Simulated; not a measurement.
# FeB11P12, PBE: a self-consistent calculation at fixed positions

Program: an electronic-structure code (development build), plane waves with its own PAW datasets. The cell is a crystal's, with a point defect. It was generated, and needn't be a real material.

## Input

Lengths are in Å, energies in eV and positions fractional. Keys for the starting density, mixing and convergence are left out.

```yaml
crystal:
  lattice:
    - [0.0, 4.52051343, 4.52051343]
    - [4.52051343, 0.0, 4.52051343]
    - [6.78077014, 6.78077014, 0.0]
  atoms:
    - { symbol: Fe, position: [0.0, 0.0, 0.0], spin: 5.0 }
    - { symbol: B, position: [0.0, 0.0, 0.333333333] }
    - { symbol: B, position: [0.0, 0.0, 0.666666667] }
    - { symbol: B, position: [0.0, 0.5, 0.0] }
    - { symbol: B, position: [0.0, 0.5, 0.333333333] }
    - { symbol: B, position: [0.0, 0.5, 0.666666667] }
    - { symbol: B, position: [0.5, 0.0, 0.0] }
    - { symbol: B, position: [0.5, 0.0, 0.333333333] }
    - { symbol: B, position: [0.5, 0.0, 0.666666667] }
    - { symbol: B, position: [0.5, 0.5, 0.0] }
    - { symbol: B, position: [0.5, 0.5, 0.333333333] }
    - { symbol: B, position: [0.5, 0.5, 0.666666667] }
    - { symbol: P, position: [0.12592711, 0.12592711, 0.083951407] }
    - { symbol: P, position: [0.125, 0.125, 0.416666667] }
    - { symbol: P, position: [0.12592711, 0.12592711, 0.74814578] }
    - { symbol: P, position: [0.12592711, 0.62221867, 0.083951407] }
    - { symbol: P, position: [0.125, 0.625, 0.416666667] }
    - { symbol: P, position: [0.125, 0.625, 0.75] }
    - { symbol: P, position: [0.62221867, 0.12592711, 0.083951407] }
    - { symbol: P, position: [0.625, 0.125, 0.416666667] }
    - { symbol: P, position: [0.625, 0.125, 0.75] }
    - { symbol: P, position: [0.625, 0.625, 0.083333333] }
    - { symbol: P, position: [0.625, 0.625, 0.416666667] }
    - { symbol: P, position: [0.625, 0.625, 0.75] }
kpoints:
  mp_grid: { grid: [4, 4, 3], shift: [0.5, 0.5, 0.5] }
magnetization:
  spin_polarized: true
scf:
  occupations: { method: gaussian, width: 0.0217 }
hamiltonian:
  pseudopotentials: { kind: paw }
  xc: pbe
basis:
  ecutwfc: 420
```

## Result

- Free energy: -15270.6110 eV per cell, -636.2755 eV per atom (its zero depends on the PAW datasets)
- Energy extrapolated to zero smearing: -15270.6106 eV per cell
- Valence electrons: 109
- k-points at the start of the run: 16
- Spin: collinear
- Total spin moment of the cell: about 0.0 μB

Electrons near each atom are the smooth valence density's integral over a sphere (radii in Å: Fe 1.40, B 1.15, P 1.39). The spheres may overlap, only waves up to 11 Å⁻¹ are summed, and the values aren't ionic charges. The spin moments are the program's own, from other spheres that don't overlap.

| Atom | Electrons | Spin moment, μB |
|---|---|---|
| Fe 1 | 17.43 | 0.01 |
| B 2 | 3.32 | 0.00 |
| B 3 | 3.32 | 0.00 |
| B 4 | 3.32 | 0.00 |
| B 5 | 3.32 | 0.00 |
| B 6 | 3.32 | 0.00 |
| B 7 | 3.32 | 0.00 |
| B 8 | 3.32 | 0.00 |
| B 9 | 3.32 | 0.00 |
| B 10 | 3.32 | 0.00 |
| B 11 | 3.32 | 0.00 |
| B 12 | 3.32 | 0.00 |
| P 13 | 5.55 | 0.00 |
| P 14 | 5.22 | 0.00 |
| P 15 | 5.55 | 0.00 |
| P 16 | 5.55 | 0.00 |
| P 17 | 5.22 | 0.00 |
| P 18 | 5.23 | 0.00 |
| P 19 | 5.55 | 0.00 |
| P 20 | 5.22 | 0.00 |
| P 21 | 5.23 | 0.00 |
| P 22 | 5.22 | 0.00 |
| P 23 | 5.23 | 0.00 |
| P 24 | 5.23 | 0.00 |

Long-wave Fourier components of the smooth valence density, as its integral over the cell times exp(-iG·r), in electrons:

| h k l | d, Å | Re | Im |
|---|---|---|---|
| 0 0 1 | 7.830 | 12.5 | -0.04 |
| 1 1 1 | 5.537 | 11.9 | 0.06 |
| 0 1 0 | 5.220 | 11.8 | -0.11 |
| 1 0 0 | 5.220 | 11.8 | -0.11 |
| 0 1 1 | 5.220 | 11.8 | -0.01 |
| 1 0 1 | 5.220 | 11.8 | -0.01 |
| 1 1 0 | 4.521 | 11.4 | -0.01 |
| 1 1 2 | 4.521 | 11.5 | 0.11 |
| 0 0 2 | 3.915 | 11.1 | -0.14 |
| 0 1 -1 | 3.798 | 11.0 | -0.07 |
| 1 0 -1 | 3.798 | 11.0 | -0.07 |
| 0 1 2 | 3.798 | 10.9 | 0.00 |
| 1 0 2 | 3.798 | 10.9 | 0.00 |
| 1 -1 0 | 3.196 | 10.4 | 0.00 |

This state isn't known to be the ground state.
